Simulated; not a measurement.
# ReCs2Br6, r2SCAN: a self-consistent calculation at fixed positions

Program: an electronic-structure code (development build), plane waves with its own PAW datasets. The cell is a known structure type with other elements put in, at an estimated volume. It was generated, and needn't be a real material.

## Input

Lengths are in Å, energies in eV and positions fractional. Keys for the starting density, mixing and convergence are left out.

```yaml
crystal:
  lattice:
    - [0.0, 5.64360667, 5.64360667]
    - [5.64360667, 0.0, 5.64360667]
    - [5.64360667, 5.64360667, 0.0]
  atoms:
    - { symbol: Re, position: [0.0, 0.0, 0.0], spin: 3.0 }
    - { symbol: Cs, position: [0.25, 0.25, 0.25] }
    - { symbol: Cs, position: [0.75, 0.75, 0.75] }
    - { symbol: Br, position: [0.776099444, 0.223900556, 0.223900556] }
    - { symbol: Br, position: [0.223900556, 0.776099444, 0.776099444] }
    - { symbol: Br, position: [0.223900556, 0.776099444, 0.223900556] }
    - { symbol: Br, position: [0.776099444, 0.223900556, 0.776099444] }
    - { symbol: Br, position: [0.223900556, 0.223900556, 0.776099444] }
    - { symbol: Br, position: [0.776099444, 0.776099444, 0.223900556] }
kpoints:
  mp_grid: { grid: [3, 3, 3], shift: [0.0, 0.0, 0.0] }
magnetization:
  spin_polarized: true
scf:
  occupations: { method: gaussian, width: 0.073 }
hamiltonian:
  pseudopotentials: { kind: paw }
  xc: r2scan
basis:
  ecutwfc: 500
```

## Result

- Free energy: -39021.2138 eV per cell, -4335.6904 eV per atom (its zero depends on the PAW datasets)
- Energy extrapolated to zero smearing: -39021.2138 eV per cell
- Valence electrons: 75
- k-points at the start of the run: 4
- Spin: collinear
- Total spin moment of the cell: about 3.0 μB

Electrons near each atom are the smooth valence density's integral over a sphere (radii in Å: Re 1.40, Cs 1.40, Br 1.40). The spheres may overlap, only waves up to 11 Å⁻¹ are summed, and the values aren't ionic charges. The spin moments are the program's own, from other spheres that don't overlap.

| Atom | Electrons | Spin moment, μB |
|---|---|---|
| Re 1 | 13.38 | 2.00 |
| Cs 2 | 6.66 | 0.01 |
| Cs 3 | 6.66 | 0.01 |
| Br 4 | 6.13 | 0.04 |
| Br 5 | 6.13 | 0.04 |
| Br 6 | 6.13 | 0.04 |
| Br 7 | 6.13 | 0.04 |
| Br 8 | 6.13 | 0.04 |
| Br 9 | 6.13 | 0.04 |

Long-wave Fourier components of the smooth valence density, as its integral over the cell times exp(-iG·r), in electrons:

| h k l | d, Å | Re | Im |
|---|---|---|---|
| 0 0 1 | 6.517 | 18.6 | 0.00 |
| 0 1 0 | 6.517 | 18.6 | 0.00 |
| 1 0 0 | 6.517 | 18.6 | 0.00 |
| 1 1 1 | 6.517 | 18.6 | 0.00 |
| 0 1 1 | 5.644 | 11.3 | 0.00 |
| 1 0 1 | 5.644 | 11.3 | 0.00 |
| 1 1 0 | 5.644 | 11.3 | 0.00 |
| 0 1 -1 | 3.991 | 11.8 | 0.00 |
| 1 0 -1 | 3.991 | 11.8 | 0.00 |
| 1 1 2 | 3.991 | 11.8 | 0.00 |
| 1 2 1 | 3.991 | 11.8 | 0.00 |
| 1 -1 0 | 3.991 | 11.8 | 0.00 |
| 2 1 1 | 3.991 | 11.8 | 0.00 |
| 0 1 2 | 3.403 | 8.03 | 0.00 |

This state isn't known to be the ground state.
